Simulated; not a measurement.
# O8Cu4Sn2, r2SCAN: a self-consistent calculation at fixed positions

Program: an electronic-structure code (development build), plane waves with its own PAW datasets. The cell is a known structure type with other elements put in, at an estimated volume. It was generated, and needn't be a real material.

## Input

Lengths are in Å, energies in eV and positions fractional. Keys for the starting density, mixing and convergence are left out.

```yaml
crystal:
  lattice:
    - [5.165645, 0.0, 0.0]
    - [0.0, 9.209863, 0.0]
    - [0.0, 0.0, 2.974018]
  atoms:
    - { symbol: O, position: [0.37, 0.31, 0.0] }
    - { symbol: O, position: [0.63, 0.69, 0.0] }
    - { symbol: O, position: [0.87, 0.19, 0.0] }
    - { symbol: O, position: [0.13, 0.81, 0.0] }
    - { symbol: Cu, position: [0.058, 0.32, 0.5] }
    - { symbol: Cu, position: [0.942, 0.68, 0.5] }
    - { symbol: Cu, position: [0.558, 0.18, 0.5] }
    - { symbol: Cu, position: [0.442, 0.82, 0.5] }
    - { symbol: Sn, position: [0.0, 0.0, 0.0] }
    - { symbol: Sn, position: [0.5, 0.5, 0.0] }
    - { symbol: O, position: [0.21, 0.05, 0.5] }
    - { symbol: O, position: [0.79, 0.95, 0.5] }
    - { symbol: O, position: [0.71, 0.45, 0.5] }
    - { symbol: O, position: [0.29, 0.55, 0.5] }
kpoints:
  mp_grid: { grid: [4, 2, 6], shift: [0.5, 0.5, 0.5] }
magnetization:
  spin_polarized: false
scf:
  occupations: { method: fermi_dirac, width: 0.0336 }
  lower_state_search: "off"
hamiltonian:
  pseudopotentials: { kind: paw }
  xc: r2scan
basis:
  ecutwfc: 500
```

## Result

- Free energy: -43138.4628 eV per cell, -3081.3188 eV per atom (its zero depends on the PAW datasets)
- Energy extrapolated to zero smearing: -43138.4325 eV per cell
- Valence electrons: 152
- k-points at the start of the run: 6
- Spin: not polarised

Electrons near each atom are the smooth valence density's integral over a sphere (radii in Å: O 0.95, Cu 1.40, Sn 1.40). The spheres may overlap, only waves up to 11 Å⁻¹ are summed, and the values aren't ionic charges.

| Atom | Electrons |
|---|---|
| O 1 | 5.78 |
| O 2 | 5.78 |
| O 3 | 5.78 |
| O 4 | 5.78 |
| Cu 5 | 18.36 |
| Cu 6 | 18.36 |
| Cu 7 | 18.36 |
| Cu 8 | 18.36 |
| Sn 9 | 14.22 |
| Sn 10 | 14.22 |
| O 11 | 5.91 |
| O 12 | 5.91 |
| O 13 | 5.91 |
| O 14 | 5.91 |

Long-wave Fourier components of the smooth valence density, as its integral over the cell times exp(-iG·r), in electrons:

| h k l | d, Å | Re | Im |
|---|---|---|---|
| 0 2 0 | 4.605 | -19.4 | 0.00 |
| 1 1 0 | 4.505 | 5.08 | 0.00 |
| 1 -1 0 | 4.505 | 5.08 | 0.00 |
| 1 2 0 | 3.437 | 15.3 | 0.00 |
| 1 -2 0 | 3.437 | -15.3 | 0.00 |
| 0 0 1 | 2.974 | -41.9 | 0.00 |
| 1 3 0 | 2.639 | 56.1 | 0.00 |
| 1 -3 0 | 2.639 | 56.1 | 0.00 |
| 2 0 0 | 2.583 | 39.2 | 0.00 |
| 0 2 1 | 2.498 | 23.2 | 0.00 |
| 0 2 -1 | 2.498 | 23.2 | 0.00 |
| 2 1 0 | 2.487 | -19.8 | 0.00 |
| 2 -1 0 | 2.487 | 19.8 | 0.00 |
| 1 1 1 | 2.482 | 34.9 | 0.00 |

This state isn't known to be the ground state.
